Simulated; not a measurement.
# La3Br3Ga, r2SCAN: a self-consistent calculation at fixed positions

Program: an electronic-structure code (development build), plane waves with its own PAW datasets. The cell is strained, with displaced atoms. It was generated, and needn't be a real material.

## Input

Lengths are in Å, energies in eV and positions fractional. Keys for the starting density, mixing and convergence are left out.

```yaml
crystal:
  lattice:
    - [6.208088, 0.01182, 0.037003]
    - [0.01182, 6.274599, -0.007572]
    - [0.037003, -0.007572, 6.25691]
  atoms:
    - { symbol: La, position: [0.491793, 0.509518, 0.987396] }
    - { symbol: La, position: [0.9857, 0.509047, 0.508594] }
    - { symbol: La, position: [0.50247, 0.01417, 0.501143] }
    - { symbol: Br, position: [0.482548, 0.994481, 0.033977] }
    - { symbol: Br, position: [0.020367, 0.493025, 0.974762] }
    - { symbol: Br, position: [0.02733, 0.988923, 0.495593] }
    - { symbol: Ga, position: [0.512234, 0.505631, 0.508357] }
kpoints:
  mp_grid: { grid: [3, 3, 3], shift: [0.5, 0.5, 0.0] }
magnetization:
  spin_polarized: false
scf:
  occupations: { method: fermi_dirac, width: 0.0855 }
  lower_state_search: "off"
hamiltonian:
  pseudopotentials: { kind: paw }
  xc: r2scan
basis:
  ecutwfc: 500
```

## Result

- Free energy: -30973.7568 eV per cell, -4424.8224 eV per atom (its zero depends on the PAW datasets)
- Energy extrapolated to zero smearing: -30973.7258 eV per cell
- Valence electrons: 67
- k-points at the start of the run: 14
- Spin: not polarised

Electrons near each atom are the smooth valence density's integral over a sphere (radii in Å: La 1.40, Br 1.40, Ga 1.40). The spheres may overlap, only waves up to 11 Å⁻¹ are summed, and the values aren't ionic charges.

| Atom | Electrons |
|---|---|
| La 1 | 8.16 |
| La 2 | 8.16 |
| La 3 | 8.17 |
| Br 4 | 6.16 |
| Br 5 | 6.18 |
| Br 6 | 6.17 |
| Ga 7 | 12.10 |

Long-wave Fourier components of the smooth valence density, as its integral over the cell times exp(-iG·r), in electrons:

| h k l | d, Å | Re | Im |
|---|---|---|---|
| 0 1 0 | 6.275 | -14.7 | 1.01 |
| 0 0 1 | 6.257 | -14.9 | 1.35 |
| 1 0 0 | 6.208 | -14.7 | -0.97 |
| 0 1 -1 | 4.436 | -0.09 | 3.17 |
| 1 0 1 | 4.433 | -0.03 | -1.34 |
| 0 1 1 | 4.425 | -0.06 | -3.49 |
| 1 1 0 | 4.421 | -0.03 | -1.60 |
| 1 -1 0 | 4.405 | -0.02 | -1.85 |
| 1 0 -1 | 4.381 | 0.22 | -2.99 |
| 1 1 1 | 3.622 | -5.77 | 1.62 |
| 1 -1 1 | 3.619 | -5.85 | 4.22 |
| 1 1 -1 | 3.599 | -5.54 | 0.18 |
| 1 -1 -1 | 3.584 | -5.50 | 2.72 |
| 0 2 0 | 3.137 | 31.2 | -1.44 |

This state isn't known to be the ground state.
